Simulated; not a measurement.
# Os2O4, PBE: a self-consistent calculation at fixed positions

Program: an electronic-structure code (development build), plane waves with its own PAW datasets. The cell is a known structure type with other elements put in, then strained and with its atoms displaced. It was generated, and needn't be a real material.

## Input

Lengths are in Å, energies in eV and positions fractional. Keys for the starting density, mixing and convergence are left out.

```yaml
crystal:
  lattice:
    - [4.557417, 0.003438, 0.004157]
    - [0.003438, 4.565184, -0.002545]
    - [0.002874, -0.001759, 3.14662]
  atoms:
    - { symbol: Os, position: [0.974319, 0.012314, 0.972703], spin: 2, spin_axis: [-0.09587, 0.79673, 0.59669] }
    - { symbol: Os, position: [0.53101, 0.547041, 0.50227], spin: 2, spin_axis: [-0.34506, -0.18035, 0.92109] }
    - { symbol: O, position: [0.31807, 0.294317, 0.999406] }
    - { symbol: O, position: [0.192956, 0.785386, 0.471479] }
    - { symbol: O, position: [0.691791, 0.682951, 0.040734] }
    - { symbol: O, position: [0.798739, 0.186745, 0.562528] }
kpoints:
  mp_grid: { grid: [4, 4, 6], shift: [0.0, 0.0, 0.5] }
magnetization:
  noncollinear: true
  spin_orbit: false
scf:
  occupations: { method: fermi_dirac, width: 0.0122 }
hamiltonian:
  pseudopotentials: { kind: paw }
  xc: pbe
basis:
  ecutwfc: 420
```

## Result

- Free energy: -25031.5447 eV per cell, -4171.9241 eV per atom (its zero depends on the PAW datasets)
- Energy extrapolated to zero smearing: -25031.5434 eV per cell
- Valence electrons: 56
- k-points at the start of the run: 48
- Spin: spinor wavefunctions, with every site's spin moment under 0.01 μB

Electrons near each atom are the smooth valence density's integral over a sphere (radii in Å: Os 1.40, O 0.95). The spheres may overlap, only waves up to 11 Å⁻¹ are summed, and the values aren't ionic charges.

| Atom | Electrons |
|---|---|
| Os 1 | 15.59 |
| Os 2 | 15.77 |
| O 3 | 5.65 |
| O 4 | 5.74 |
| O 5 | 5.98 |
| O 6 | 5.90 |

Long-wave Fourier components of the smooth valence density, as its integral over the cell times exp(-iG·r), in electrons:

| h k l | d, Å | Re | Im |
|---|---|---|---|
| 0 1 0 | 4.565 | 0.11 | 2.56 |
| 1 0 0 | 4.557 | -0.56 | 4.38 |
| 1 1 0 | 3.228 | 20.3 | -2.83 |
| 1 -1 0 | 3.223 | 20.5 | 2.71 |
| 0 0 1 | 3.147 | 0.11 | 1.53 |
| 0 1 -1 | 2.592 | 6.86 | -5.66 |
| 1 0 1 | 2.592 | 8.08 | 1.62 |
| 0 1 1 | 2.590 | 12.9 | -1.56 |
| 1 0 -1 | 2.587 | 10.8 | -1.88 |
| 0 2 0 | 2.283 | 0.70 | -6.39 |
| 2 0 0 | 2.279 | 1.63 | -0.39 |
| 1 -1 1 | 2.254 | 10.3 | -0.30 |
| 1 1 1 | 2.254 | -11.5 | 5.13 |
| 1 1 -1 | 2.253 | -10.2 | 0.14 |

This state isn't known to be the ground state.
